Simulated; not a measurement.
# SiCaO4DyLi, PBE: a self-consistent calculation at fixed positions

Program: an electronic-structure code (development build), plane waves with its own PAW datasets. The cell is a crystal's, with a point defect. It was generated, and needn't be a real material.

## Input

Lengths are in Å, energies in eV and positions fractional. Keys for the starting density, mixing and convergence are left out.

```yaml
crystal:
  lattice:
    - [-2.645628, 2.669633, 3.452213]
    - [2.710475, -2.560104, 3.417445]
    - [2.665347, 2.579823, -3.366985]
  atoms:
    - { symbol: Si, position: [0.011181, 0.002686, 0.012244] }
    - { symbol: Ca, position: [0.496414, 0.506551, 0.995125] }
    - { symbol: O, position: [0.330365, 0.337384, 0.382532] }
    - { symbol: O, position: [0.669346, 0.042502, 0.003123] }
    - { symbol: O, position: [0.949657, 0.957324, 0.623479] }
    - { symbol: O, position: [0.058451, 0.668036, 0.001004] }
    - { symbol: Dy, position: [0.75683, 0.247361, 0.493926] }
    - { symbol: Li, position: [0.245328, 0.751213, 0.495076] }
kpoints:
  mp_grid: { grid: [4, 4, 5], shift: [0.5, 0.5, 0.5] }
magnetization:
  spin_polarized: false
scf:
  occupations: { method: fermi_dirac }
  lower_state_search: "off"
hamiltonian:
  pseudopotentials: { kind: paw }
  xc: pbe
basis:
  ecutwfc: 420
```

## Result

- Free energy: -15536.3328 eV per cell, -1942.0416 eV per atom (its zero depends on the PAW datasets)
- Energy extrapolated to zero smearing: -15535.9986 eV per cell
- Valence electrons: 61
- k-points at the start of the run: 40
- Spin: not polarised

Electrons near each atom are the smooth valence density's integral over a sphere (radii in Å: Si 1.40, Ca 1.40, O 0.95, Dy 1.40, Li 1.40). The spheres may overlap, only waves up to 11 Å⁻¹ are summed, and the values aren't ionic charges.

| Atom | Electrons |
|---|---|
| Si 1 | 5.78 |
| Ca 2 | 8.58 |
| O 3 | 5.79 |
| O 4 | 5.81 |
| O 5 | 5.83 |
| O 6 | 5.81 |
| Dy 7 | 18.80 |
| Li 8 | 3.22 |

Long-wave Fourier components of the smooth valence density, as its integral over the cell times exp(-iG·r), in electrons:

| h k l | d, Å | Re | Im |
|---|---|---|---|
| 0 1 0 | 4.271 | -0.16 | -13.0 |
| 1 0 0 | 4.235 | 0.31 | 12.8 |
| 1 0 -1 | 4.195 | -1.67 | -13.5 |
| 0 1 -1 | 4.106 | -0.11 | 14.0 |
| 0 0 1 | 3.768 | -5.88 | -0.56 |
| 1 -1 0 | 3.742 | -5.97 | 2.01 |
| 1 1 -1 | 3.433 | -12.4 | 0.61 |
| 1 -1 -1 | 2.688 | 7.01 | -1.10 |
| 1 -1 1 | 2.624 | 6.87 | 0.52 |
| 1 1 0 | 2.584 | 18.5 | 13.3 |
| 2 0 -1 | 2.542 | 17.9 | -15.3 |
| 0 2 -1 | 2.517 | 17.5 | -13.7 |
| 1 1 -2 | 2.493 | 17.3 | 11.7 |
| 0 1 1 | 2.287 | -6.63 | 16.0 |

This state isn't known to be the ground state.
